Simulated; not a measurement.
# Sb2Be2Ca2, r2SCAN: a self-consistent calculation at fixed positions

Program: an electronic-structure code (development build), plane waves with its own PAW datasets. The cell is a known structure type with other elements put in, then strained and with its atoms displaced. It was generated, and needn't be a real material.

## Input

Lengths are in Å, energies in eV and positions fractional. Keys for the starting density, mixing and convergence are left out.

```yaml
crystal:
  lattice:
    - [4.274359, 0.051103, 0.030359]
    - [-2.092923, 3.738994, -0.015508]
    - [0.068278, -0.000853, 9.523763]
  atoms:
    - { symbol: Sb, position: [0.323738, 0.643324, 0.223887] }
    - { symbol: Sb, position: [0.683484, 0.328806, 0.760954] }
    - { symbol: Be, position: [0.420826, 0.673632, 0.744639] }
    - { symbol: Be, position: [0.619688, 0.319334, 0.280505] }
    - { symbol: Ca, position: [0.038692, 0.017227, 0.004936] }
    - { symbol: Ca, position: [0.033939, 0.055277, 0.49086] }
kpoints:
  mp_grid: { grid: [5, 5, 2], shift: [0.5, 0.5, 0.5] }
magnetization:
  spin_polarized: false
scf:
  occupations: { method: cold, width: 0.0332 }
  lower_state_search: "off"
hamiltonian:
  pseudopotentials: { kind: paw }
  xc: r2scan
basis:
  ecutwfc: 500
```

## Result

- Free energy: -16830.5694 eV per cell, -2805.0949 eV per atom (its zero depends on the PAW datasets)
- Energy extrapolated to zero smearing: -16830.5691 eV per cell
- Valence electrons: 54
- k-points at the start of the run: 25
- Spin: not polarised

Electrons near each atom are the smooth valence density's integral over a sphere (radii in Å: Sb 1.40, Be 1.31, Ca 1.40). The spheres may overlap, only waves up to 11 Å⁻¹ are summed, and the values aren't ionic charges.

| Atom | Electrons |
|---|---|
| Sb 1 | 13.25 |
| Sb 2 | 13.26 |
| Be 3 | 1.76 |
| Be 4 | 1.70 |
| Ca 5 | 8.36 |
| Ca 6 | 8.33 |

Long-wave Fourier components of the smooth valence density, as its integral over the cell times exp(-iG·r), in electrons:

| h k l | d, Å | Re | Im |
|---|---|---|---|
| 0 0 1 | 9.523 | 2.87 | -0.64 |
| 0 0 2 | 4.761 | -10.4 | -1.39 |
| 0 1 0 | 3.764 | 0.24 | -4.03 |
| 1 0 0 | 3.755 | 2.21 | -2.55 |
| 1 -1 0 | 3.679 | 1.71 | 1.22 |
| 1 0 1 | 3.508 | -18.1 | -1.48 |
| 0 1 -1 | 3.501 | -15.9 | 1.48 |
| 0 1 1 | 3.500 | 14.1 | 3.14 |
| 1 0 -1 | 3.478 | 16.3 | -0.86 |
| 1 -1 1 | 3.446 | 14.2 | -2.80 |
| 1 -1 -1 | 3.417 | -16.2 | 1.64 |
| 0 0 3 | 3.174 | -5.81 | -2.63 |
| 1 0 2 | 2.966 | 15.0 | -2.14 |
| 0 1 -2 | 2.953 | 16.6 | -2.72 |

This state isn't known to be the ground state.
